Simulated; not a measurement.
# Sn2F6, a composed functional: a self-consistent calculation at fixed positions

Program: an electronic-structure code (development build), plane waves with its own PAW datasets. The cell matches entry 1546375 of the Crystallography Open Database, at 1.043 times its volume per atom.

## Input

Lengths are in Å, energies in eV and positions fractional. Keys for the starting density, mixing and convergence are left out.

```yaml
crystal:
  lattice:
    - [0.0, 4.2196164, 4.2196164]
    - [4.2196164, 0.0, 4.2196164]
    - [4.2196164, 4.2196164, 0.0]
  atoms:
    - { symbol: Sn, position: [0.0, 0.0, 0.0] }
    - { symbol: Sn, position: [0.5, 0.5, 0.5] }
    - { symbol: F, position: [0.724, 0.276, 0.276] }
    - { symbol: F, position: [0.276, 0.724, 0.276] }
    - { symbol: F, position: [0.276, 0.724, 0.724] }
    - { symbol: F, position: [0.724, 0.276, 0.724] }
    - { symbol: F, position: [0.276, 0.276, 0.724] }
    - { symbol: F, position: [0.724, 0.724, 0.276] }
kpoints:
  mp_grid: { grid: [4, 4, 4], shift: [0.0, 0.0, 0.0] }
magnetization:
  spin_polarized: false
scf:
  occupations: { method: fermi_dirac }
  lower_state_search: "off"
hamiltonian:
  pseudopotentials: { kind: paw }
  xc: { exchange: r2scan, correlation: pbesol }
basis:
  ecutwfc: 500
```

## Result

- Free energy: -16966.0587 eV per cell, -2120.7573 eV per atom (its zero depends on the PAW datasets)
- Energy extrapolated to zero smearing: -16966.0587 eV per cell
- Valence electrons: 70
- k-points at the start of the run: 8
- Spin: not polarised

Electrons near each atom are the smooth valence density's integral over a sphere (radii in Å: Sn 1.40, F 0.96). The spheres may overlap, only waves up to 11 Å⁻¹ are summed, and the values aren't ionic charges.

| Atom | Electrons |
|---|---|
| Sn 1 | 11.91 |
| Sn 2 | 13.61 |
| F 3 | 6.83 |
| F 4 | 6.83 |
| F 5 | 6.83 |
| F 6 | 6.83 |
| F 7 | 6.83 |
| F 8 | 6.83 |

Long-wave Fourier components of the smooth valence density, as its integral over the cell times exp(-iG·r), in electrons:

| h k l | d, Å | Re | Im |
|---|---|---|---|
| 0 0 1 | 4.872 | -6.21 | 0.00 |
| 0 1 0 | 4.872 | -6.21 | 0.00 |
| 1 0 0 | 4.872 | -6.21 | 0.00 |
| 1 1 1 | 4.872 | -6.21 | 0.00 |
| 0 1 1 | 4.220 | 33.2 | 0.00 |
| 1 0 1 | 4.220 | 33.2 | 0.00 |
| 1 1 0 | 4.220 | 33.2 | 0.00 |
| 0 1 -1 | 2.984 | 6.16 | 0.00 |
| 1 0 -1 | 2.984 | 6.16 | 0.00 |
| 1 1 2 | 2.984 | 6.16 | 0.00 |
| 1 2 1 | 2.984 | 6.16 | 0.00 |
| 1 -1 0 | 2.984 | 6.16 | 0.00 |
| 2 1 1 | 2.984 | 6.16 | 0.00 |
| 0 1 2 | 2.545 | 1.50 | 0.00 |

This state isn't known to be the ground state.
